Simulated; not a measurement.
# W3Pt3Na3, a composed functional: a self-consistent calculation at fixed positions

Program: an electronic-structure code (development build), plane waves with its own PAW datasets. The cell is a known structure type with other elements put in, at an estimated volume. It was generated, and needn't be a real material.

## Input

Lengths are in Å, energies in eV and positions fractional. Keys for the starting density, mixing and convergence are left out.

```yaml
crystal:
  lattice:
    - [3.496918, 6.056838, 0.0]
    - [-3.496918, 6.056838, 0.0]
    - [0.0, 0.0, 4.118788]
  atoms:
    - { symbol: W, position: [0.58525, 0.41475, 0.5] }
    - { symbol: W, position: [0.41475, 0.0, 0.5] }
    - { symbol: W, position: [0.0, 0.58525, 0.5] }
    - { symbol: Pt, position: [0.33333, 0.33334, 0.0] }
    - { symbol: Pt, position: [0.66667, 0.66666, 0.0] }
    - { symbol: Na, position: [0.238, 0.762, 0.0] }
    - { symbol: Na, position: [0.762, 0.0, 0.0] }
    - { symbol: Na, position: [0.0, 0.238, 0.0] }
    - { symbol: Pt, position: [0.0, 0.0, 0.5] }
kpoints:
  mp_grid: { grid: [2, 2, 3], shift: [0, 0, 0] }
magnetization:
  spin_polarized: false
scf:
  occupations: { method: fermi_dirac }
hamiltonian:
  pseudopotentials: { kind: paw }
  xc:
    exchange: pbe
    correlation: pbe
    exx: { coeff: 0.18, omega: 0.26 }
basis:
  ecutwfc: 420
```

## Result

The hybrid ran on the mesh above. Its free energy and density were then corrected to a 3×3×5 mesh, by adding the change that a PBE run showed between the two meshes.

- Free energy: -73179.4501 eV per cell, -8131.0500 eV per atom (its zero depends on the PAW datasets)
- Valence electrons: 123
- k-points at the start of the run: 4
- Spin: not polarised

Electrons near each atom are the smooth valence density's integral over a sphere (radii in Å: W 1.40, Pt 1.40, Na 1.40). The spheres may overlap, only waves up to 11 Å⁻¹ are summed, and the values aren't ionic charges.

| Atom | Electrons |
|---|---|
| W 1 | 11.81 |
| W 2 | 11.81 |
| W 3 | 11.81 |
| Pt 4 | 16.90 |
| Pt 5 | 16.90 |
| Na 6 | 8.70 |
| Na 7 | 8.70 |
| Na 8 | 8.70 |
| Pt 9 | 16.98 |

Long-wave Fourier components of the smooth valence density, as its integral over the cell times exp(-iG·r), in electrons:

| h k l | d, Å | Re | Im |
|---|---|---|---|
| 0 1 0 | 6.057 | 1.00 | 0.00 |
| 1 0 0 | 6.057 | 1.00 | 0.00 |
| 1 1 0 | 6.057 | 1.00 | 0.00 |
| 0 0 1 | 4.119 | 7.16 | 0.00 |
| 1 2 0 | 3.497 | 20.6 | -2.78 |
| 2 1 0 | 3.497 | 20.6 | 2.78 |
| 1 -1 0 | 3.497 | 20.6 | -2.78 |
| 0 1 1 | 3.406 | -10.2 | 0.00 |
| 0 1 -1 | 3.406 | -10.2 | 0.00 |
| 1 0 1 | 3.406 | -10.2 | 0.00 |
| 1 0 -1 | 3.406 | -10.2 | 0.00 |
| 1 1 1 | 3.406 | -10.2 | 0.00 |
| 1 1 -1 | 3.406 | -10.2 | 0.00 |
| 0 2 0 | 3.028 | 7.59 | 0.00 |

This state isn't known to be the ground state.
